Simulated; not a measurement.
# IrHg2Na3O6, r2SCAN: a self-consistent calculation at fixed positions

Program: an electronic-structure code (development build), plane waves with its own PAW datasets. The cell is a known structure type with other elements put in, then strained and with its atoms displaced. It was generated, and needn't be a real material.

## Input

Lengths are in Å, energies in eV and positions fractional. Keys for the starting density, mixing and convergence are left out.

```yaml
crystal:
  lattice:
    - [2.77426, 4.958122, -0.045277]
    - [2.899988, -5.030901, 0.122296]
    - [1.872215, 0.066653, -5.442077]
  atoms:
    - { symbol: Ir, position: [0.9921, 0.988837, 0.004755] }
    - { symbol: Hg, position: [0.674753, 0.357177, 0.995359] }
    - { symbol: Hg, position: [0.342701, 0.651392, 0.998398] }
    - { symbol: Na, position: [0.4896, 0.481042, 0.497976] }
    - { symbol: Na, position: [0.861957, 0.17571, 0.498293] }
    - { symbol: Na, position: [0.178872, 0.817253, 0.502601] }
    - { symbol: O, position: [0.624836, 0.912346, 0.209997] }
    - { symbol: O, position: [0.102496, 0.370141, 0.787332] }
    - { symbol: O, position: [0.375682, 0.087073, 0.767832] }
    - { symbol: O, position: [0.934155, 0.661941, 0.206327] }
    - { symbol: O, position: [0.754242, 0.758175, 0.793328] }
    - { symbol: O, position: [0.216208, 0.217888, 0.205696] }
kpoints:
  mp_grid: { grid: [4, 4, 4], shift: [0.5, 0.0, 0.0] }
magnetization:
  spin_polarized: false
scf:
  occupations: { method: cold, width: 0.0219 }
  lower_state_search: "off"
hamiltonian:
  pseudopotentials: { kind: paw }
  xc: r2scan
basis:
  ecutwfc: 500
```

## Result

- Free energy: -47477.3746 eV per cell, -3956.4479 eV per atom (its zero depends on the PAW datasets)
- Energy extrapolated to zero smearing: -47477.3742 eV per cell
- Valence electrons: 120
- k-points at the start of the run: 32
- Spin: not polarised

Electrons near each atom are the smooth valence density's integral over a sphere (radii in Å: Ir 1.40, Hg 1.40, Na 1.40, O 0.95). The spheres may overlap, only waves up to 11 Å⁻¹ are summed, and the values aren't ionic charges.

| Atom | Electrons |
|---|---|
| Ir 1 | 16.33 |
| Hg 2 | 18.59 |
| Hg 3 | 18.70 |
| Na 4 | 8.46 |
| Na 5 | 8.37 |
| Na 6 | 8.35 |
| O 7 | 5.64 |
| O 8 | 5.64 |
| O 9 | 5.59 |
| O 10 | 5.67 |
| O 11 | 5.68 |
| O 12 | 5.68 |

Long-wave Fourier components of the smooth valence density, as its integral over the cell times exp(-iG·r), in electrons:

| h k l | d, Å | Re | Im |
|---|---|---|---|
| 0 0 1 | 5.465 | 32.1 | 0.47 |
| 1 -1 0 | 4.991 | 7.52 | 1.08 |
| 0 1 0 | 4.812 | -3.24 | 1.43 |
| 1 0 0 | 4.674 | 0.40 | -1.02 |
| 0 1 1 | 4.202 | -1.35 | 0.69 |
| 1 0 1 | 4.197 | -0.12 | 1.21 |
| 1 -1 1 | 3.748 | 2.78 | -0.79 |
| 1 -1 -1 | 3.626 | 2.11 | 0.51 |
| 0 1 -1 | 3.215 | -7.44 | 4.27 |
| 1 0 -1 | 3.135 | -4.37 | 4.78 |
| 1 -2 0 | 2.876 | 11.0 | 1.88 |
| 2 -1 0 | 2.788 | 13.3 | 1.56 |
| 1 1 1 | 2.787 | 10.6 | -1.44 |
| 0 0 2 | 2.732 | 28.7 | -1.00 |

This state isn't known to be the ground state.
